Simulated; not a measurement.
# CsHgF3, a composed functional: a self-consistent calculation at fixed positions

Program: an electronic-structure code (development build), plane waves with its own PAW datasets. The cell is strained, with displaced atoms. It was generated, and needn't be a real material.

## Input

Lengths are in Å, energies in eV and positions fractional. Keys for the starting density, mixing and convergence are left out.

```yaml
crystal:
  lattice:
    - [4.621589, 0.07344, 0.024935]
    - [0.07344, 4.60522, -0.002797]
    - [0.024935, -0.002797, 4.564882]
  atoms:
    - { symbol: Cs, position: [0.02955, 0.970846, 0.040229] }
    - { symbol: Hg, position: [0.464882, 0.490921, 0.479703] }
    - { symbol: F, position: [0.978884, 0.512509, 0.482155] }
    - { symbol: F, position: [0.510258, 0.944693, 0.508188] }
    - { symbol: F, position: [0.518922, 0.508227, 0.989992] }
kpoints:
  mp_grid: { grid: [4, 4, 4], shift: [0.0, 0.0, 0.5] }
magnetization:
  spin_polarized: false
scf:
  occupations: { method: methfessel_paxton, width: 0.0192 }
  lower_state_search: "off"
hamiltonian:
  pseudopotentials: { kind: paw }
  xc:
    exchange: { pbe: { weight: 1.0, kappa: 0.656, mu: 0.2006 } }
    correlation: pbe
basis:
  ecutwfc: 420
```

## Result

- Free energy: -21845.0353 eV per cell, -4369.0071 eV per atom (its zero depends on the PAW datasets)
- Energy extrapolated to zero smearing: -21845.0353 eV per cell
- Valence electrons: 50
- k-points at the start of the run: 32
- Spin: not polarised

Electrons near each atom are the smooth valence density's integral over a sphere (radii in Å: Cs 1.40, Hg 1.40, F 0.96). The spheres may overlap, only waves up to 11 Å⁻¹ are summed, and the values aren't ionic charges.

| Atom | Electrons |
|---|---|
| Cs 1 | 6.69 |
| Hg 2 | 18.44 |
| F 3 | 6.65 |
| F 4 | 6.66 |
| F 5 | 6.65 |

Long-wave Fourier components of the smooth valence density, as the integral over the cell of the density times exp(-iG·r), in electrons:

| h k l | d, Å | Re | Im |
|---|---|---|---|
| 1 0 0 | 4.620 | -16.6 | -2.47 |
| 0 1 0 | 4.604 | -17.3 | 3.09 |
| 0 0 1 | 4.565 | -16.9 | -3.35 |
| 1 1 0 | 3.314 | 10.9 | 0.78 |
| 1 0 1 | 3.265 | 10.0 | 1.32 |
| 0 1 -1 | 3.244 | 11.0 | -2.11 |
| 0 1 1 | 3.239 | 10.9 | 0.66 |
| 1 0 -1 | 3.229 | 10.9 | 2.31 |
| 1 -1 0 | 3.210 | 11.0 | 1.61 |
| 1 1 1 | 2.690 | 7.03 | -3.62 |
| 1 1 -1 | 2.673 | 6.01 | -0.96 |
| 1 -1 1 | 2.636 | 5.56 | -5.14 |
| 1 -1 -1 | 2.615 | 5.84 | -2.57 |
| 2 0 0 | 2.310 | 23.4 | 3.20 |

This state isn't known to be the ground state.
